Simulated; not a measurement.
# Al2Ge4Cr4, a composed functional: a self-consistent calculation at fixed positions

Program: an electronic-structure code (development build), plane waves with its own PAW datasets. The cell is a known structure type with other elements put in, then strained and with its atoms displaced. It was generated, and needn't be a real material.

## Input

Lengths are in Å, energies in eV and positions fractional. Keys for the starting density, mixing and convergence are left out.

```yaml
crystal:
  lattice:
    - [0.000275, 5.01135, 0.00278]
    - [4.462318, -2.50543, -0.002833]
    - [1.742939, -0.00358, -6.626316]
  atoms:
    - { symbol: Al, position: [0.204602, 0.996903, 0.237555] }
    - { symbol: Al, position: [0.811949, 0.986619, 0.692239] }
    - { symbol: Ge, position: [0.22988, 0.235898, 0.539622] }
    - { symbol: Ge, position: [0.000883, 0.713583, 0.994079] }
    - { symbol: Ge, position: [0.744667, 0.751787, 0.498605] }
    - { symbol: Ge, position: [0.069416, 0.288046, 0.994112] }
    - { symbol: Cr, position: [0.500676, 0.6864, 0.150346] }
    - { symbol: Cr, position: [0.787964, 0.259226, 0.354666] }
    - { symbol: Cr, position: [0.472185, 0.241126, 0.885365] }
    - { symbol: Cr, position: [0.19449, 0.701835, 0.63673] }
kpoints:
  mp_grid: { grid: [4, 4, 3], shift: [0.5, 0.5, 0.5] }
magnetization:
  spin_polarized: false
scf:
  occupations: { method: fermi_dirac }
  lower_state_search: "off"
hamiltonian:
  pseudopotentials: { kind: paw }
  xc:
    exchange: { pbe: { weight: 1.0, kappa: 1.28, mu: 0.1434 } }
    correlation: { pbe: { weight: 1.0, beta: 0.0551 } }
basis:
  ecutwfc: 420
```

## Result

- Free energy: -31521.1118 eV per cell, -3152.1112 eV per atom (its zero depends on the PAW datasets)
- Energy extrapolated to zero smearing: -31520.8757 eV per cell
- Valence electrons: 118
- k-points at the start of the run: 24
- Spin: not polarised

Electrons near each atom are the smooth valence density's integral over a sphere (radii in Å: Al 1.40, Ge 1.40, Cr 1.40). The spheres may overlap, only waves up to 11 Å⁻¹ are summed, and the values aren't ionic charges.

| Atom | Electrons |
|---|---|
| Al 1 | 2.56 |
| Al 2 | 3.41 |
| Ge 3 | 13.57 |
| Ge 4 | 13.36 |
| Ge 5 | 13.70 |
| Ge 6 | 13.44 |
| Cr 7 | 13.15 |
| Cr 8 | 13.31 |
| Cr 9 | 13.41 |
| Cr 10 | 13.33 |

Long-wave Fourier components of the smooth valence density, as its integral over the cell times exp(-iG·r), in electrons:

| h k l | d, Å | Re | Im |
|---|---|---|---|
| 0 0 1 | 6.626 | 0.70 | 1.49 |
| 1 0 0 | 4.335 | 7.83 | -6.46 |
| 1 -1 0 | 4.333 | 6.75 | 1.62 |
| 0 1 0 | 4.315 | -9.12 | -1.16 |
| 0 1 1 | 4.129 | -4.67 | -1.03 |
| 1 -1 -1 | 3.861 | -20.0 | -4.88 |
| 1 0 1 | 3.859 | 19.6 | -3.09 |
| 1 0 -1 | 3.433 | -16.2 | -9.95 |
| 1 -1 1 | 3.430 | 9.65 | -3.72 |
| 0 0 2 | 3.313 | 32.6 | -3.71 |
| 0 1 -1 | 3.256 | -6.93 | -4.33 |
| 0 1 2 | 3.026 | 28.2 | 3.28 |
| 1 -1 -2 | 2.812 | 4.61 | 3.30 |
| 1 0 2 | 2.810 | -0.24 | -4.52 |

This state isn't known to be the ground state.
